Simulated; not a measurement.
# Cl4Be2S4, r2SCAN: a self-consistent calculation at fixed positions

Program: an electronic-structure code (development build), plane waves with its own PAW datasets. The cell is a known structure type with other elements put in, at an estimated volume. It was generated, and needn't be a real material.

## Input

Lengths are in Å, energies in eV and positions fractional. Keys for the starting density, mixing and convergence are left out.

```yaml
crystal:
  lattice:
    - [6.138559, 0.0, 0.0]
    - [3.069279, -5.422329, 0.0]
    - [2.35168, 0.0, -6.107211]
  atoms:
    - { symbol: Cl, position: [0.4291, 0.5846, 0.2347] }
    - { symbol: Cl, position: [0.9863, 0.5846, 0.7653] }
    - { symbol: Cl, position: [0.5709, 0.4154, 0.7653] }
    - { symbol: Cl, position: [0.0137, 0.4154, 0.2347] }
    - { symbol: Be, position: [0.1295, 0.741, 0.0] }
    - { symbol: Be, position: [0.8705, 0.259, 0.0] }
    - { symbol: S, position: [0.8532, 0.0, 0.3242] }
    - { symbol: S, position: [0.1468, 0.0, 0.6758] }
    - { symbol: S, position: [0.6559, 0.0, 0.1477] }
    - { symbol: S, position: [0.3441, 0.0, 0.8523] }
kpoints:
  mp_grid: { grid: [4, 4, 3], shift: [0.0, 0.0, 0.5] }
magnetization:
  spin_polarized: false
scf:
  occupations: { method: methfessel_paxton, width: 0.0121 }
  lower_state_search: "off"
hamiltonian:
  pseudopotentials: { kind: paw }
  xc: r2scan
basis:
  ecutwfc: 500
```

## Result

- Free energy: -8144.7661 eV per cell, -814.4766 eV per atom (its zero depends on the PAW datasets)
- Energy extrapolated to zero smearing: -8144.7660 eV per cell
- Valence electrons: 56
- k-points at the start of the run: 17
- Spin: not polarised

Electrons near each atom are the smooth valence density's integral over a sphere (radii in Å: Cl 1.28, Be 1.31, S 1.32). The spheres may overlap, only waves up to 11 Å⁻¹ are summed, and the values aren't ionic charges.

| Atom | Electrons |
|---|---|
| Cl 1 | 6.14 |
| Cl 2 | 6.14 |
| Cl 3 | 6.14 |
| Cl 4 | 6.14 |
| Be 5 | 1.43 |
| Be 6 | 1.43 |
| S 7 | 5.37 |
| S 8 | 5.37 |
| S 9 | 5.37 |
| S 10 | 5.37 |

Long-wave Fourier components of the smooth valence density, as its integral over the cell times exp(-iG·r), in electrons:

| h k l | d, Å | Re | Im |
|---|---|---|---|
| 0 0 1 | 6.107 | 6.33 | 0.00 |
| 0 1 0 | 5.422 | -1.83 | 0.00 |
| 1 0 0 | 5.065 | 2.94 | 0.00 |
| 1 1 0 | 5.065 | 2.94 | 0.00 |
| 1 0 1 | 4.701 | 2.41 | 0.00 |
| 1 1 1 | 4.701 | 2.41 | 0.00 |
| 0 1 1 | 4.055 | -0.43 | 0.00 |
| 0 1 -1 | 4.055 | -0.43 | 0.00 |
| 1 0 -1 | 3.404 | -6.79 | 0.00 |
| 1 1 -1 | 3.404 | -6.79 | 0.00 |
| 1 0 2 | 3.084 | -1.05 | 0.00 |
| 1 1 2 | 3.084 | -1.05 | 0.00 |
| 1 2 0 | 3.057 | -1.94 | 0.00 |
| 1 -1 0 | 3.057 | -1.94 | 0.00 |

This state isn't known to be the ground state.
